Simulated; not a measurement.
# Zn4As4Na4, RPBE: a self-consistent calculation at fixed positions

Program: an electronic-structure code (development build), plane waves with its own PAW datasets. The cell is a known structure type with other elements put in, at an estimated volume. It was generated, and needn't be a real material.

## Input

Lengths are in Å, energies in eV and positions fractional. Keys for the starting density, mixing and convergence are left out.

```yaml
crystal:
  lattice:
    - [7.228282, 0.0, 0.0]
    - [0.0, 4.265793, 0.0]
    - [0.0, 0.0, 7.674802]
  atoms:
    - { symbol: Zn, position: [0.3498, 0.75, 0.0745] }
    - { symbol: Zn, position: [0.1502, 0.25, 0.5745] }
    - { symbol: Zn, position: [0.8498, 0.75, 0.4255] }
    - { symbol: Zn, position: [0.6502, 0.25, 0.9255] }
    - { symbol: As, position: [0.7209, 0.75, 0.1092] }
    - { symbol: As, position: [0.7791, 0.25, 0.6092] }
    - { symbol: As, position: [0.2209, 0.75, 0.3908] }
    - { symbol: As, position: [0.2791, 0.25, 0.8908] }
    - { symbol: Na, position: [0.4839, 0.75, 0.6732] }
    - { symbol: Na, position: [0.0161, 0.25, 0.1732] }
    - { symbol: Na, position: [0.9839, 0.75, 0.8268] }
    - { symbol: Na, position: [0.5161, 0.25, 0.3268] }
kpoints:
  mp_grid: { grid: [3, 4, 3], shift: [0.0, 0.5, 0.0] }
magnetization:
  spin_polarized: false
scf:
  occupations: { method: fermi_dirac }
  lower_state_search: "off"
hamiltonian:
  pseudopotentials: { kind: paw }
  xc: rpbe
basis:
  ecutwfc: 420
```

## Result

- Free energy: -38707.0067 eV per cell, -3225.5839 eV per atom (its zero depends on the PAW datasets)
- Energy extrapolated to zero smearing: -38707.0058 eV per cell
- Valence electrons: 144
- k-points at the start of the run: 8
- Spin: not polarised

Electrons near each atom are the smooth valence density's integral over a sphere (radii in Å: Zn 1.40, As 1.40, Na 1.40). The spheres may overlap, only waves up to 11 Å⁻¹ are summed, and the values aren't ionic charges.

| Atom | Electrons |
|---|---|
| Zn 1 | 11.18 |
| Zn 2 | 11.18 |
| Zn 3 | 11.18 |
| Zn 4 | 11.18 |
| As 5 | 14.14 |
| As 6 | 14.14 |
| As 7 | 14.14 |
| As 8 | 14.14 |
| Na 9 | 8.31 |
| Na 10 | 8.31 |
| Na 11 | 8.31 |
| Na 12 | 8.31 |

Long-wave Fourier components of the smooth valence density, as the integral over the cell of the density times exp(-iG·r), in electrons:

| h k l | d, Å | Re | Im |
|---|---|---|---|
| 1 0 1 | 5.262 | -14.6 | 0.00 |
| 1 0 -1 | 5.262 | -14.6 | 0.00 |
| 0 0 2 | 3.837 | 15.1 | 0.00 |
| 0 1 1 | 3.729 | 20.5 | 0.00 |
| 0 1 -1 | 3.729 | -20.5 | 0.00 |
| 2 0 0 | 3.614 | -25.8 | 0.00 |
| 1 0 2 | 3.389 | 16.4 | 0.00 |
| 1 0 -2 | 3.389 | -16.4 | 0.00 |
| 1 1 1 | 3.314 | -8.43 | 0.00 |
| 1 1 -1 | 3.314 | -8.43 | 0.00 |
| 1 -1 1 | 3.314 | 8.43 | 0.00 |
| 1 -1 -1 | 3.314 | 8.43 | 0.00 |
| 2 0 1 | 3.270 | 0.44 | 0.00 |
| 2 0 -1 | 3.270 | -0.44 | 0.00 |

This state isn't known to be the ground state.
